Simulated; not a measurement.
# S2PrRb, PBE: a self-consistent calculation at fixed positions

Program: an electronic-structure code (development build), plane waves with its own PAW datasets. The cell is a known structure type with other elements put in, then strained and with its atoms displaced. It was generated, and needn't be a real material.

## Input

Lengths are in Å, energies in eV and positions fractional. Keys for the starting density, mixing and convergence are left out.

```yaml
crystal:
  lattice:
    - [4.313508, 0.025282, 0.019791]
    - [-2.134859, 3.790392, -0.022345]
    - [-2.113602, 1.228994, 7.718227]
  atoms:
    - { symbol: S, position: [0.212399, 0.721617, 0.725664] }
    - { symbol: S, position: [0.753557, 0.245996, 0.288626] }
    - { symbol: Pr, position: [0.515926, 0.464923, 0.492808] }
    - { symbol: Rb, position: [0.018971, 0.975036, 0.021983] }
kpoints:
  mp_grid: { grid: [5, 5, 3], shift: [0.5, 0.0, 0.5] }
magnetization:
  spin_polarized: false
scf:
  occupations: { method: fermi_dirac }
  lower_state_search: "off"
hamiltonian:
  pseudopotentials: { kind: paw }
  xc: pbe
basis:
  ecutwfc: 420
```

## Result

- Free energy: -12012.1684 eV per cell, -3003.0421 eV per atom (its zero depends on the PAW datasets)
- Energy extrapolated to zero smearing: -12011.9016 eV per cell
- Valence electrons: 34
- k-points at the start of the run: 38
- Spin: not polarised

Electrons near each atom are the smooth valence density's integral over a sphere (radii in Å: S 1.32, Pr 1.40, Rb 1.40). The spheres may overlap, only waves up to 11 Å⁻¹ are summed, and the values aren't ionic charges.

| Atom | Electrons |
|---|---|
| S 1 | 5.23 |
| S 2 | 5.33 |
| Pr 3 | 10.28 |
| Rb 4 | 7.48 |

Long-wave Fourier components of the smooth valence density, as its integral over the cell times exp(-iG·r), in electrons:

| h k l | d, Å | Re | Im |
|---|---|---|---|
| 0 0 1 | 7.732 | -5.53 | -1.41 |
| 0 0 2 | 3.866 | 5.66 | -0.17 |
| 0 1 0 | 3.757 | -2.38 | -0.83 |
| 1 0 0 | 3.725 | -0.93 | 0.22 |
| 1 -1 -1 | 3.679 | -0.34 | 1.87 |
| 0 1 1 | 3.606 | 5.08 | 1.55 |
| 1 0 -1 | 3.581 | 5.05 | -1.98 |
| 1 -1 0 | 3.565 | 4.48 | -3.63 |
| 0 1 -1 | 3.190 | 16.2 | 3.22 |
| 1 0 1 | 3.168 | 15.9 | -1.10 |
| 1 -1 -2 | 3.123 | 15.2 | -1.82 |
| 0 1 2 | 2.931 | 1.21 | -2.12 |
| 1 -1 1 | 2.925 | -0.23 | -0.15 |
| 1 0 -2 | 2.919 | 0.03 | 1.94 |

This state isn't known to be the ground state.
